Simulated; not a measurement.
# Ga8Ni16Hf8, a composed functional: a self-consistent calculation at fixed positions

Program: an electronic-structure code (development build), plane waves with its own PAW datasets. The cell is strained, with displaced atoms. It was generated, and needn't be a real material.

## Input

Lengths are in Å, energies in eV and positions fractional. Keys for the starting density, mixing and convergence are left out.

```yaml
crystal:
  lattice:
    - [0.037158, 6.406618, 5.953968]
    - [9.016775, -3.076186, -0.071387]
    - [6.075593, 6.345599, 0.098177]
  atoms:
    - { symbol: Ga, position: [0.992882, 0.994576, 0.014364] }
    - { symbol: Ga, position: [0.998823, 0.999268, 0.499655] }
    - { symbol: Ga, position: [0.50496, 0.507414, 0.234788] }
    - { symbol: Ga, position: [0.493837, 0.49572, 0.750742] }
    - { symbol: Ga, position: [0.505246, 0.999053, 0.998654] }
    - { symbol: Ga, position: [0.501568, 0.999988, 0.502203] }
    - { symbol: Ga, position: [0.987221, 0.486966, 0.26977] }
    - { symbol: Ga, position: [0.990067, 0.502912, 0.752824] }
    - { symbol: Ni, position: [0.254926, 0.123511, 0.060576] }
    - { symbol: Ni, position: [0.2552, 0.137293, 0.552102] }
    - { symbol: Ni, position: [0.74931, 0.623181, 0.318131] }
    - { symbol: Ni, position: [0.760927, 0.623772, 0.810355] }
    - { symbol: Ni, position: [0.755341, 0.126831, 0.053829] }
    - { symbol: Ni, position: [0.753802, 0.140632, 0.552087] }
    - { symbol: Ni, position: [0.253904, 0.623432, 0.318873] }
    - { symbol: Ni, position: [0.258116, 0.630993, 0.808533] }
    - { symbol: Ni, position: [0.7344, 0.368979, 0.204654] }
    - { symbol: Ni, position: [0.75273, 0.375899, 0.685751] }
    - { symbol: Ni, position: [0.251245, 0.884084, 0.429721] }
    - { symbol: Ni, position: [0.257271, 0.87894, 0.933118] }
    - { symbol: Ni, position: [0.245923, 0.367263, 0.187733] }
    - { symbol: Ni, position: [0.228209, 0.356322, 0.722285] }
    - { symbol: Ni, position: [0.74931, 0.876342, 0.441656] }
    - { symbol: Ni, position: [0.745344, 0.864183, 0.945647] }
    - { symbol: Hf, position: [0.512881, 0.268156, 0.11566] }
    - { symbol: Hf, position: [0.505648, 0.247092, 0.624334] }
    - { symbol: Hf, position: [0.978081, 0.737508, 0.389688] }
    - { symbol: Hf, position: [0.98723, 0.742301, 0.878273] }
    - { symbol: Hf, position: [0.006536, 0.257351, 0.118695] }
    - { symbol: Hf, position: [0.995915, 0.244815, 0.621742] }
    - { symbol: Hf, position: [0.518845, 0.754173, 0.362978] }
    - { symbol: Hf, position: [0.523306, 0.764836, 0.847554] }
kpoints:
  mp_grid: { grid: [3, 3, 4], shift: [0.5, 0.0, 0.5] }
magnetization:
  spin_polarized: false
scf:
  occupations: { method: fermi_dirac }
  lower_state_search: "off"
hamiltonian:
  pseudopotentials: { kind: paw }
  xc: { exchange: pbe, correlation: lyp }
basis:
  ecutwfc: 420
```

## Result

- Free energy: -249396.1719 eV per cell, -7793.6304 eV per atom (its zero depends on the PAW datasets)
- Energy extrapolated to zero smearing: -249395.8192 eV per cell
- Valence electrons: 600
- k-points at the start of the run: 18
- Spin: not polarised

Electrons near each atom are the smooth valence density's integral over a sphere (radii in Å: Ga 1.40, Ni 1.38, Hf 1.40). The spheres may overlap, only waves up to 11 Å⁻¹ are summed, and the values aren't ionic charges.

| Atom | Electrons |
|---|---|
| Ga 1 | 12.40 |
| Ga 2 | 12.42 |
| Ga 3 | 12.42 |
| Ga 4 | 12.43 |
| Ga 5 | 12.37 |
| Ga 6 | 12.37 |
| Ga 7 | 12.39 |
| Ga 8 | 12.38 |
| Ni 9 | 17.88 |
| Ni 10 | 17.88 |
| Ni 11 | 18.00 |
| Ni 12 | 18.11 |
| Ni 13 | 17.93 |
| Ni 14 | 18.05 |
| Ni 15 | 17.84 |
| Ni 16 | 17.88 |
| Ni 17 | 18.01 |
| Ni 18 | 18.02 |
| Ni 19 | 17.83 |
| Ni 20 | 17.85 |
| Ni 21 | 17.96 |
| Ni 22 | 17.89 |
| Ni 23 | 18.07 |
| Ni 24 | 18.01 |
| Hf 25 | 24.30 |
| Hf 26 | 24.32 |
| Hf 27 | 24.26 |
| Hf 28 | 24.23 |
| Hf 29 | 24.29 |
| Hf 30 | 24.27 |
| Hf 31 | 24.23 |
| Hf 32 | 24.23 |

Long-wave Fourier components of the smooth valence density, as the integral over the cell of the density times exp(-iG·r), in electrons:

| h k l | d, Å | Re | Im |
|---|---|---|---|
| 1 0 1 | 7.615 | -1.80 | -3.59 |
| 0 1 1 | 7.290 | -3.13 | -0.35 |
| 1 -1 0 | 7.040 | 5.51 | -2.16 |
| 0 1 0 | 6.855 | -2.13 | -4.55 |
| 1 0 0 | 5.842 | -0.26 | 16.1 |
| 1 1 1 | 5.492 | -1.70 | -1.44 |
| 0 0 1 | 5.479 | -2.00 | 2.48 |
| 1 -1 1 | 4.773 | 5.14 | -2.68 |
| 0 2 1 | 4.618 | 6.86 | 3.43 |
| 1 1 2 | 4.388 | -0.20 | -4.75 |
| 1 -2 0 | 4.319 | -0.10 | 1.26 |
| 2 -1 1 | 4.225 | 3.97 | 6.98 |
| 2 0 1 | 4.090 | -5.75 | -0.44 |
| 1 -2 -1 | 4.057 | -3.43 | 6.74 |

This state isn't known to be the ground state. Spin polarisation was switched off, and a magnetic state may lie much lower.
